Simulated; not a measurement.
# K4TlAs2, a composed functional: a self-consistent calculation at fixed positions

Program: an electronic-structure code (development build), plane waves with its own PAW datasets. The cell is a known structure type with other elements put in, at an estimated volume. It was generated, and needn't be a real material.

## Input

Lengths are in Å, energies in eV and positions fractional. Keys for the starting density, mixing and convergence are left out.

```yaml
crystal:
  lattice:
    - [5.873597, 0.0, 0.0]
    - [-2.936799, 5.086685, 0.0]
    - [-2.936799, 1.695562, 9.363438]
  atoms:
    - { symbol: K, position: [0.20859, 0.79141, 0.62577] }
    - { symbol: K, position: [0.79141, 0.20859, 0.37423] }
    - { symbol: K, position: [0.39171, 0.60829, 0.17513] }
    - { symbol: K, position: [0.60829, 0.39171, 0.82487] }
    - { symbol: Tl, position: [0.0, 0.0, 0.0] }
    - { symbol: As, position: [0.0892, 0.9108, 0.2676] }
    - { symbol: As, position: [0.9108, 0.0892, 0.7324] }
kpoints:
  mp_grid: { grid: [4, 4, 2], shift: [0.5, 0.5, 0.0] }
magnetization:
  spin_polarized: false
scf:
  occupations: { method: gaussian, width: 0.1733 }
  lower_state_search: "off"
hamiltonian:
  pseudopotentials: { kind: paw }
  xc: { exchange: b88, correlation: pbe }
basis:
  ecutwfc: 420
```

## Result

- Free energy: -27391.5849 eV per cell, -3913.0836 eV per atom (its zero depends on the PAW datasets)
- Energy extrapolated to zero smearing: -27391.5540 eV per cell
- Valence electrons: 79
- k-points at the start of the run: 12
- Spin: not polarised

Electrons near each atom are the smooth valence density's integral over a sphere (radii in Å: K 1.40, Tl 1.40, As 1.40). The spheres may overlap, only waves up to 11 Å⁻¹ are summed, and the values aren't ionic charges.

| Atom | Electrons |
|---|---|
| K 1 | 7.83 |
| K 2 | 7.83 |
| K 3 | 7.83 |
| K 4 | 7.83 |
| Tl 5 | 11.43 |
| As 6 | 13.99 |
| As 7 | 13.99 |

Long-wave Fourier components of the smooth valence density, as its integral over the cell times exp(-iG·r), in electrons:

| h k l | d, Å | Re | Im |
|---|---|---|---|
| 0 0 1 | 9.363 | 4.72 | 0.00 |
| 0 1 0 | 5.005 | 24.8 | 0.00 |
| 1 0 0 | 5.005 | 24.8 | 0.00 |
| 1 -1 -1 | 5.005 | 24.8 | 0.00 |
| 0 1 1 | 4.783 | 12.0 | 0.00 |
| 1 0 -1 | 4.783 | 12.0 | 0.00 |
| 1 -1 0 | 4.783 | 12.0 | 0.00 |
| 0 0 2 | 4.682 | -23.3 | 0.00 |
| 1 0 1 | 4.120 | -11.1 | 0.00 |
| 0 1 -1 | 4.120 | -11.1 | 0.00 |
| 1 -1 -2 | 4.120 | -11.1 | 0.00 |
| 1 0 -2 | 3.771 | 9.81 | 0.00 |
| 0 1 2 | 3.771 | 9.81 | 0.00 |
| 1 -1 1 | 3.771 | 9.82 | 0.00 |

This state isn't known to be the ground state.
